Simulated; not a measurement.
# Ga4Ti2Er, revPBE: a self-consistent calculation at fixed positions

Program: an electronic-structure code (development build), plane waves with its own PAW datasets. The cell is a slab in vacuum. It was generated, and needn't be a real material.

## Input

Lengths are in Å, energies in eV and positions fractional. Keys for the starting density, mixing and convergence are left out.

```yaml
crystal:
  lattice:
    - [5.476795, 0.0, 0.0]
    - [-1.150013, -8.533983, 0.0]
    - [0.0, 0.0, 18.76094843]
  atoms:
    - { symbol: Ga, position: [0.140548, 0.585424, 0.46646123] }
    - { symbol: Ga, position: [0.338382, 0.385898, 0.54693122] }
    - { symbol: Ga, position: [0.461421, 0.890228, 0.50672938] }
    - { symbol: Ga, position: [0.253024, 0.098067, 0.45306878] }
    - { symbol: Ti, position: [0.974112, 0.856016, 0.54367182] }
    - { symbol: Ti, position: [0.616616, 0.580538, 0.45953799] }
    - { symbol: Er, position: [0.791492, 0.237416, 0.50065624] }
kpoints:
  mp_grid: { grid: [4, 2, 1], shift: [0.0, 0.5, 0.0] }
magnetization:
  spin_polarized: false
scf:
  occupations: { method: cold, width: 0.0524 }
  lower_state_search: "off"
hamiltonian:
  pseudopotentials: { kind: paw }
  xc: revpbe
efield:
  axis: 3
  dipole_correction: true
basis:
  ecutwfc: 420
```

## Result

- Free energy: -32242.5651 eV per cell, -4606.0807 eV per atom (its zero depends on the PAW datasets)
- Energy extrapolated to zero smearing: -32242.5703 eV per cell
- Valence electrons: 98
- k-points at the start of the run: 4
- Spin: not polarised

Electrons near each atom are the smooth valence density's integral over a sphere (radii in Å: Ga 1.40, Ti 1.40, Er 1.40). The spheres may overlap, only waves up to 11 Å⁻¹ are summed, and the values aren't ionic charges.

| Atom | Electrons |
|---|---|
| Ga 1 | 11.95 |
| Ga 2 | 11.87 |
| Ga 3 | 11.94 |
| Ga 4 | 11.86 |
| Ti 5 | 10.46 |
| Ti 6 | 10.58 |
| Er 7 | 19.94 |

Long-wave Fourier components of the smooth valence density, as its integral over the cell times exp(-iG·r), in electrons:

| h k l | d, Å | Re | Im |
|---|---|---|---|
| 0 0 1 | 18.761 | -94.5 | -1.85 |
| 0 0 2 | 9.380 | 84.7 | 3.50 |
| 0 1 0 | 8.534 | -1.56 | -7.48 |
| 0 1 1 | 7.768 | 1.69 | 8.51 |
| 0 1 -1 | 7.768 | 0.89 | 6.24 |
| 0 1 2 | 6.312 | -1.29 | -9.33 |
| 0 1 -2 | 6.312 | 0.25 | -4.82 |
| 0 0 3 | 6.254 | -70.6 | -4.80 |
| 1 0 0 | 5.428 | -2.90 | -6.42 |
| 1 0 1 | 5.214 | 1.77 | 6.14 |
| 1 0 -1 | 5.214 | 3.96 | 4.89 |
| 0 1 3 | 5.044 | 0.48 | 10.0 |
| 0 1 -3 | 5.044 | -1.71 | 3.32 |
| 1 -1 0 | 4.885 | -4.44 | 0.17 |

This state isn't known to be the ground state.
